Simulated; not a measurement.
# Au10Co4, r2SCAN: a self-consistent calculation at fixed positions

Program: an electronic-structure code (development build), plane waves with its own PAW datasets. The cell is a known structure type with other elements put in, then strained and with its atoms displaced. It was generated, and needn't be a real material.

## Input

Lengths are in Å, energies in eV and positions fractional. Keys for the starting density, mixing and convergence are left out.

```yaml
crystal:
  lattice:
    - [9.098996, 0.030214, -0.046495]
    - [0.013003, 3.855562, 0.007049]
    - [-0.876654, 0.008647, 6.417502]
  atoms:
    - { symbol: Au, position: [0.421703, 0.995528, 0.287934] }
    - { symbol: Au, position: [0.923919, 0.490583, 0.288654] }
    - { symbol: Co, position: [0.493346, 0.492996, 0.010004] }
    - { symbol: Au, position: [0.573279, 0.041468, 0.710845] }
    - { symbol: Au, position: [0.210318, 0.490896, 0.150357] }
    - { symbol: Co, position: [0.99424, 0.983871, 0.003517] }
    - { symbol: Au, position: [0.284567, 0.995945, 0.844763] }
    - { symbol: Au, position: [0.064695, 0.490991, 0.720201] }
    - { symbol: Au, position: [0.718816, 0.000886, 0.134171] }
    - { symbol: Co, position: [0.639557, 0.48813, 0.427574] }
    - { symbol: Co, position: [0.14609, 0.992768, 0.427331] }
    - { symbol: Au, position: [0.363197, 0.532048, 0.570455] }
    - { symbol: Au, position: [0.858109, 0.994936, 0.56928] }
    - { symbol: Au, position: [0.787687, 0.497185, 0.846206] }
kpoints:
  mp_grid: { grid: [2, 5, 3], shift: [0.5, 0.5, 0.0] }
magnetization:
  spin_polarized: false
scf:
  occupations: { method: fermi_dirac }
  lower_state_search: "off"
hamiltonian:
  pseudopotentials: { kind: paw }
  xc: r2scan
basis:
  ecutwfc: 500
```

## Result

- Free energy: -152155.0030 eV per cell, -10868.2145 eV per atom (its zero depends on the PAW datasets)
- Energy extrapolated to zero smearing: -152154.6139 eV per cell
- Valence electrons: 258
- k-points at the start of the run: 15
- Spin: not polarised

Electrons near each atom are the smooth valence density's integral over a sphere (radii in Å: Au 1.40, Co 1.39). The spheres may overlap, only waves up to 11 Å⁻¹ are summed, and the values aren't ionic charges.

| Atom | Electrons |
|---|---|
| Au 1 | 17.93 |
| Au 2 | 17.91 |
| Co 3 | 16.28 |
| Au 4 | 17.96 |
| Au 5 | 17.90 |
| Co 6 | 16.34 |
| Au 7 | 17.91 |
| Au 8 | 17.92 |
| Au 9 | 17.89 |
| Co 10 | 16.34 |
| Co 11 | 16.34 |
| Au 12 | 17.98 |
| Au 13 | 17.95 |
| Au 14 | 17.97 |

Long-wave Fourier components of the smooth valence density, as its integral over the cell times exp(-iG·r), in electrons:

| h k l | d, Å | Re | Im |
|---|---|---|---|
| 1 0 0 | 9.009 | 0.84 | 0.64 |
| 0 0 1 | 6.413 | -2.50 | 0.90 |
| 1 0 -1 | 5.610 | 3.84 | 0.43 |
| 1 0 1 | 4.909 | 0.06 | 1.20 |
| 2 0 0 | 4.504 | -0.45 | 5.59 |
| 2 0 -1 | 3.957 | 0.02 | -0.42 |
| 0 1 0 | 3.856 | -0.16 | -1.97 |
| 1 1 0 | 3.554 | 6.21 | 1.30 |
| 1 -1 0 | 3.535 | -2.85 | -3.91 |
| 2 0 1 | 3.464 | 0.91 | 1.51 |
| 0 1 1 | 3.310 | 1.38 | -0.15 |
| 0 1 -1 | 3.299 | -1.30 | -1.75 |
| 0 0 2 | 3.207 | -1.09 | -0.63 |
| 1 1 -1 | 3.179 | -1.13 | 6.45 |

This state isn't known to be the ground state.
